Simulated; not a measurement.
# Sr6Ga2N6, LDA: a self-consistent calculation at fixed positions

Program: an electronic-structure code (development build), plane waves with its own PAW datasets. The cell is strained, with displaced atoms. It was generated, and needn't be a real material.

## Input

Lengths are in Å, energies in eV and positions fractional. Keys for the starting density, mixing and convergence are left out.

```yaml
crystal:
  lattice:
    - [7.147164, -0.06877, -0.083679]
    - [-3.633138, 6.754534, 0.263384]
    - [-0.059692, 0.182486, 5.147765]
  atoms:
    - { symbol: Sr, position: [0.360536, 0.25528, 0.256653] }
    - { symbol: Sr, position: [0.066749, 0.348657, 0.741254] }
    - { symbol: Sr, position: [0.712501, 0.080359, 0.241618] }
    - { symbol: Sr, position: [0.623664, 0.700574, 0.794392] }
    - { symbol: Sr, position: [0.918755, 0.641241, 0.25474] }
    - { symbol: Sr, position: [0.261663, 0.909589, 0.762214] }
    - { symbol: Ga, position: [0.317281, 0.65787, 0.27632] }
    - { symbol: Ga, position: [0.673535, 0.34529, 0.732224] }
    - { symbol: "N", position: [0.09515, 0.416813, 0.271624] }
    - { symbol: "N", position: [0.701723, 0.092056, 0.719407] }
    - { symbol: "N", position: [0.568482, 0.701973, 0.247971] }
    - { symbol: "N", position: [0.915852, 0.600723, 0.746327] }
    - { symbol: "N", position: [0.29755, 0.911662, 0.272595] }
    - { symbol: "N", position: [0.356233, 0.308547, 0.773608] }
kpoints:
  mp_grid: { grid: [3, 3, 4], shift: [0.5, 0.0, 0.0] }
magnetization:
  spin_polarized: false
scf:
  occupations: { method: fermi_dirac, width: 0.0531 }
  lower_state_search: "off"
hamiltonian:
  pseudopotentials: { kind: paw }
  xc: lda
basis:
  ecutwfc: 420
```

## Result

- Free energy: -30331.3530 eV per cell, -2166.5252 eV per atom (its zero depends on the PAW datasets)
- Energy extrapolated to zero smearing: -30331.3530 eV per cell
- Valence electrons: 116
- k-points at the start of the run: 19
- Spin: not polarised

Electrons near each atom are the smooth valence density's integral over a sphere (radii in Å: Sr 1.40, Ga 1.40, N 1.02). The spheres may overlap, only waves up to 11 Å⁻¹ are summed, and the values aren't ionic charges.

| Atom | Electrons |
|---|---|
| Sr 1 | 8.20 |
| Sr 2 | 8.40 |
| Sr 3 | 8.20 |
| Sr 4 | 8.21 |
| Sr 5 | 8.26 |
| Sr 6 | 8.19 |
| Ga 7 | 13.67 |
| Ga 8 | 12.58 |
| N 9 | 4.86 |
| N 10 | 4.69 |
| N 11 | 4.96 |
| N 12 | 4.79 |
| N 13 | 4.76 |
| N 14 | 4.70 |

Long-wave Fourier components of the smooth valence density, as the integral over the cell of the density times exp(-iG·r), in electrons:

| h k l | d, Å | Re | Im |
|---|---|---|---|
| 0 1 0 | 6.707 | -14.9 | 0.28 |
| 1 -1 0 | 6.352 | -15.2 | -0.20 |
| 1 0 0 | 6.261 | -11.3 | -2.48 |
| 0 0 1 | 5.138 | -2.62 | -0.30 |
| 0 1 1 | 4.220 | 18.1 | -0.39 |
| 1 -1 -1 | 4.101 | -10.7 | -3.11 |
| 1 0 1 | 3.996 | -18.0 | 3.26 |
| 0 1 -1 | 3.951 | -15.4 | 3.27 |
| 1 0 -1 | 3.949 | 16.0 | -0.45 |
| 1 -1 1 | 3.897 | 19.3 | 2.14 |
| 1 -2 0 | 3.820 | -2.60 | -0.01 |
| 1 1 0 | 3.761 | -2.51 | -1.22 |
| 2 -1 0 | 3.572 | -5.18 | -2.96 |
| 0 2 0 | 3.354 | -14.3 | -2.38 |

This state isn't known to be the ground state.
